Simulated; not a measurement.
# Mg3Pd4, PBE: a self-consistent calculation at fixed positions

Program: an electronic-structure code (development build), plane waves with its own PAW datasets. The system is an isolated atom, molecule or cluster in a periodic box.

## Input

Lengths are in Å, energies in eV and positions fractional. Keys for the starting density, mixing and convergence are left out.

```yaml
crystal:
  lattice:
    - [15.282682, 0.0, 0.0]
    - [0.0, 15.282682, 0.0]
    - [0.0, 0.0, 15.282682]
  atoms:
    - { symbol: Mg, position: [0.5, 0.295721862, 0.5] }
    - { symbol: Mg, position: [0.5, 0.5, 0.5] }
    - { symbol: Pd, position: [0.310699948, 0.541199675, 0.5], spin: 1 }
    - { symbol: Mg, position: [0.676910135, 0.397860931, 0.5] }
    - { symbol: Pd, position: [0.558970045, 0.397860931, 0.367206062], spin: 1 }
    - { symbol: Pd, position: [0.558970045, 0.397860931, 0.632793938], spin: 1 }
    - { symbol: Pd, position: [0.558945215, 0.684581425, 0.5], spin: 1 }
kpoints:
  mp_grid: { grid: [1, 1, 1], shift: [0.0, 0.0, 0.0] }
magnetization:
  spin_polarized: true
scf:
  occupations: { method: cold, width: 0.0746 }
hamiltonian:
  pseudopotentials: { kind: paw }
  xc: pbe
basis:
  ecutwfc: 420
```

## Result

- Free energy: -33652.4301 eV per cell, -4807.4900 eV per atom (its zero depends on the PAW datasets)
- Energy extrapolated to zero smearing: -33652.4347 eV per cell
- Valence electrons: 102
- k-points at the start of the run: 1
- Spin: collinear
- Total spin moment of the cell: about 2.1 μB

Electrons near each atom are the smooth valence density's integral over a sphere (radii in Å: Mg 1.40, Pd 1.40). The spheres may overlap, only waves up to 11 Å⁻¹ are summed, and the values aren't ionic charges. The spin moments are the program's own, from other spheres that don't overlap.

| Atom | Electrons | Spin moment, μB |
|---|---|---|
| Mg 1 | 8.77 | 0.09 |
| Mg 2 | 8.81 | 0.02 |
| Pd 3 | 16.94 | 0.24 |
| Mg 4 | 8.77 | 0.09 |
| Pd 5 | 17.10 | 0.15 |
| Pd 6 | 17.10 | 0.15 |
| Pd 7 | 16.95 | 0.24 |

Long-wave Fourier components of the smooth valence density, as its integral over the cell times exp(-iG·r), in electrons:

| h k l | d, Å | Re | Im |
|---|---|---|---|
| 0 0 1 | 15.283 | -88.4 | 0.00 |
| 0 1 0 | 15.283 | -73.0 | -15.6 |
| 1 0 0 | 15.283 | -80.0 | 11.5 |
| 0 1 1 | 10.806 | 62.5 | 8.44 |
| 0 1 -1 | 10.806 | 62.5 | 8.44 |
| 1 0 1 | 10.806 | 67.9 | -7.16 |
| 1 0 -1 | 10.806 | 67.9 | -7.16 |
| 1 1 0 | 10.806 | 65.6 | 10.8 |
| 1 -1 0 | 10.806 | 43.5 | -18.5 |
| 1 1 1 | 8.823 | -53.6 | -7.54 |
| 1 1 -1 | 8.823 | -53.6 | -7.54 |
| 1 -1 1 | 8.823 | -36.8 | 8.63 |
| 1 -1 -1 | 8.823 | -36.8 | 8.63 |
| 0 0 2 | 7.641 | 57.7 | 0.00 |

This state isn't known to be the ground state.
